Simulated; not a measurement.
# Sr4Bi2, r2SCAN: a self-consistent calculation at fixed positions

Program: an electronic-structure code (development build), plane waves with its own PAW datasets. The cell is strained, with displaced atoms. It was generated, and needn't be a real material.

## Input

Lengths are in Å, energies in eV and positions fractional. Keys for the starting density, mixing and convergence are left out.

```yaml
crystal:
  lattice:
    - [0.015981, 5.119043, 0.045468]
    - [5.257391, 0.015981, -0.100976]
    - [2.814855, 2.487286, -9.041614]
  atoms:
    - { symbol: Sr, position: [0.487654, 0.969846, 0.004852] }
    - { symbol: Sr, position: [0.989661, 0.485777, 0.012085] }
    - { symbol: Sr, position: [0.359253, 0.322138, 0.32347] }
    - { symbol: Sr, position: [0.700723, 0.674545, 0.643646] }
    - { symbol: Bi, position: [0.130803, 0.137377, 0.729427] }
    - { symbol: Bi, position: [0.878075, 0.893774, 0.273291] }
kpoints:
  mp_grid: { grid: [4, 4, 2], shift: [0.5, 0.5, 0.5] }
magnetization:
  spin_polarized: false
scf:
  occupations: { method: gaussian, width: 0.0821 }
  lower_state_search: "off"
hamiltonian:
  pseudopotentials: { kind: paw }
  xc: r2scan
basis:
  ecutwfc: 500
```

## Result

- Free energy: -39047.8690 eV per cell, -6507.9782 eV per atom (its zero depends on the PAW datasets)
- Energy extrapolated to zero smearing: -39047.8683 eV per cell
- Valence electrons: 70
- k-points at the start of the run: 16
- Spin: not polarised

Electrons near each atom are the smooth valence density's integral over a sphere (radii in Å: Sr 1.40, Bi 1.40). The spheres may overlap, only waves up to 11 Å⁻¹ are summed, and the values aren't ionic charges.

| Atom | Electrons |
|---|---|
| Sr 1 | 8.03 |
| Sr 2 | 8.04 |
| Sr 3 | 7.97 |
| Sr 4 | 7.95 |
| Bi 5 | 12.95 |
| Bi 6 | 13.01 |

Long-wave Fourier components of the smooth valence density, as the integral over the cell of the density times exp(-iG·r), in electrons:

| h k l | d, Å | Re | Im |
|---|---|---|---|
| 0 0 1 | 9.008 | 4.57 | -1.88 |
| 0 1 1 | 5.098 | 6.37 | -1.29 |
| 0 1 0 | 4.992 | 10.4 | -1.08 |
| 1 0 0 | 4.947 | 9.74 | 0.69 |
| 1 0 1 | 4.900 | 7.32 | -0.33 |
| 0 0 2 | 4.504 | -13.7 | -2.26 |
| 0 1 2 | 4.033 | -6.64 | 5.92 |
| 1 0 -1 | 3.930 | -5.21 | -2.96 |
| 0 1 -1 | 3.880 | -4.35 | 0.59 |
| 1 0 2 | 3.861 | -5.95 | 0.43 |
| 1 1 1 | 3.679 | 19.3 | -5.16 |
| 1 -1 0 | 3.654 | 19.2 | -0.11 |
| 1 -1 -1 | 3.434 | -18.6 | 1.56 |
| 1 1 2 | 3.423 | -20.6 | -0.57 |

This state isn't known to be the ground state.
